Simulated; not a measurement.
# K2ReO6Mn, PBE +U: a self-consistent calculation at fixed positions

Program: an electronic-structure code (development build), plane waves with its own PAW datasets. The cell is a known structure type with other elements put in, at an estimated volume. It was generated, and needn't be a real material.

## Input

Lengths are in Å, energies in eV and positions fractional. Keys for the starting density, mixing and convergence are left out.

```yaml
crystal:
  lattice:
    - [0.0, 4.02936938, 4.02936938]
    - [4.02936938, 0.0, 4.02936938]
    - [4.02936938, 4.02936938, 0.0]
  atoms:
    - { symbol: K, position: [0.25, 0.25, 0.25] }
    - { symbol: K, position: [0.75, 0.75, 0.75] }
    - { symbol: Re, position: [0.0, 0.0, 0.0], spin: 2.0 }
    - { symbol: O, position: [0.7575, 0.2425, 0.2425] }
    - { symbol: O, position: [0.2425, 0.7575, 0.2425] }
    - { symbol: O, position: [0.2425, 0.7575, 0.7575] }
    - { symbol: O, position: [0.7575, 0.2425, 0.7575] }
    - { symbol: O, position: [0.2425, 0.2425, 0.7575] }
    - { symbol: O, position: [0.7575, 0.7575, 0.2425] }
    - { symbol: Mn, position: [0.5, 0.5, 0.5], spin: 4.5 }
kpoints:
  mp_grid: { grid: [4, 4, 4], shift: [0.0, 0.0, 0.0] }
magnetization:
  spin_polarized: true
scf:
  occupations: { method: cold, width: 0.0952 }
hamiltonian:
  pseudopotentials: { kind: paw }
  xc: pbe
  hubbard:
    projectors: all-electron-ortho-atomic
    sites:
      - { species: Mn, l: d, u_eff: 3.77 }
      - { species: Re, l: d, u_eff: 1.89 }
    double_counting: amf
basis:
  ecutwfc: 420
```

## Result

- Free energy: -21250.3189 eV per cell, -2125.0319 eV per atom (its zero depends on the PAW datasets)
- Energy extrapolated to zero smearing: -21250.3189 eV per cell
- Valence electrons: 84
- k-points at the start of the run: 36 (the crystal's symmetry wasn't imposed)
- Spin: collinear, with every site's spin moment under 0.01 μB

Electrons near each atom are the smooth valence density's integral over a sphere (radii in Å: K 1.40, Re 1.40, O 0.95, Mn 1.40). The spheres may overlap, only waves up to 11 Å⁻¹ are summed, and the values aren't ionic charges.

| Atom | Electrons |
|---|---|
| K 1 | 7.90 |
| K 2 | 7.90 |
| Re 3 | 14.20 |
| O 4 | 5.65 |
| O 5 | 5.66 |
| O 6 | 5.65 |
| O 7 | 5.66 |
| O 8 | 5.65 |
| O 9 | 5.65 |
| Mn 10 | 14.37 |

Long-wave Fourier components of the smooth valence density, as its integral over the cell times exp(-iG·r), in electrons:

| h k l | d, Å | Re | Im |
|---|---|---|---|
| 0 0 1 | 4.653 | 0.20 | 0.00 |
| 0 1 0 | 4.653 | 0.20 | 0.00 |
| 1 0 0 | 4.653 | 0.20 | 0.00 |
| 1 1 1 | 4.653 | 0.20 | 0.00 |
| 0 1 1 | 4.029 | 19.5 | 0.00 |
| 1 0 1 | 4.029 | 19.6 | 0.00 |
| 1 1 0 | 4.029 | 19.5 | 0.00 |
| 0 1 -1 | 2.849 | 18.3 | 0.00 |
| 1 0 -1 | 2.849 | 18.4 | 0.00 |
| 1 1 2 | 2.849 | 18.3 | 0.00 |
| 1 -1 0 | 2.849 | 18.3 | 0.00 |
| 1 2 1 | 2.849 | 18.4 | 0.00 |
| 2 1 1 | 2.849 | 18.3 | 0.00 |
| 0 1 2 | 2.430 | -3.05 | 0.00 |

This state isn't known to be the ground state.
